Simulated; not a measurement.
# P2Y2, PBE: a self-consistent calculation at fixed positions

Program: an electronic-structure code (development build), plane waves with its own PAW datasets. The cell is strained, with displaced atoms. It was generated, and needn't be a real material.

## Input

Lengths are in Å, energies in eV and positions fractional. Keys for the starting density, mixing and convergence are left out.

```yaml
crystal:
  lattice:
    - [-2.91374, 0.050221, 2.811902]
    - [2.703432, -0.022622, 2.601594]
    - [-0.072843, 5.598665, 0.027599]
  atoms:
    - { symbol: P, position: [0.912402, 0.96568, 0.041431] }
    - { symbol: P, position: [0.514437, 0.503506, 0.540642] }
    - { symbol: "Y", position: [0.995993, 0.018736, 0.499559] }
    - { symbol: "Y", position: [0.500049, 0.528955, 0.018717] }
kpoints:
  mp_grid: { grid: [5, 5, 3], shift: [0.0, 0.0, 0.5] }
magnetization:
  spin_polarized: false
scf:
  occupations: { method: fermi_dirac }
  lower_state_search: "off"
hamiltonian:
  pseudopotentials: { kind: paw }
  xc: pbe
basis:
  ecutwfc: 420
```

## Result

- Free energy: -9213.9308 eV per cell, -2303.4827 eV per atom (its zero depends on the PAW datasets)
- Energy extrapolated to zero smearing: -9213.9259 eV per cell
- Valence electrons: 32
- k-points at the start of the run: 38
- Spin: not polarised

Electrons near each atom are the smooth valence density's integral over a sphere (radii in Å: P 1.39, Y 1.40). The spheres may overlap, only waves up to 11 Å⁻¹ are summed, and the values aren't ionic charges.

| Atom | Electrons |
|---|---|
| P 1 | 4.87 |
| P 2 | 4.72 |
| Y 3 | 9.00 |
| Y 4 | 9.14 |

Long-wave Fourier components of the smooth valence density, as its integral over the cell times exp(-iG·r), in electrons:

| h k l | d, Å | Re | Im |
|---|---|---|---|
| 0 0 1 | 5.597 | -0.05 | -1.05 |
| 1 0 0 | 4.046 | -0.47 | 2.09 |
| 0 1 0 | 3.749 | -0.02 | 1.09 |
| 1 0 1 | 3.318 | -7.33 | 0.41 |
| 1 0 -1 | 3.241 | -7.78 | 1.20 |
| 0 1 -1 | 3.131 | -7.21 | 2.49 |
| 0 1 1 | 3.099 | -6.74 | 1.61 |
| 1 -1 0 | 2.802 | 12.7 | 1.99 |
| 0 0 2 | 2.799 | 12.3 | -2.72 |
| 1 1 0 | 2.701 | 11.5 | -0.35 |
| 1 -1 1 | 2.531 | 0.16 | 0.10 |
| 1 -1 -1 | 2.480 | -0.26 | 1.11 |
| 1 1 1 | 2.441 | -0.27 | 0.07 |
| 1 1 -1 | 2.424 | -0.50 | 0.88 |

This state isn't known to be the ground state.
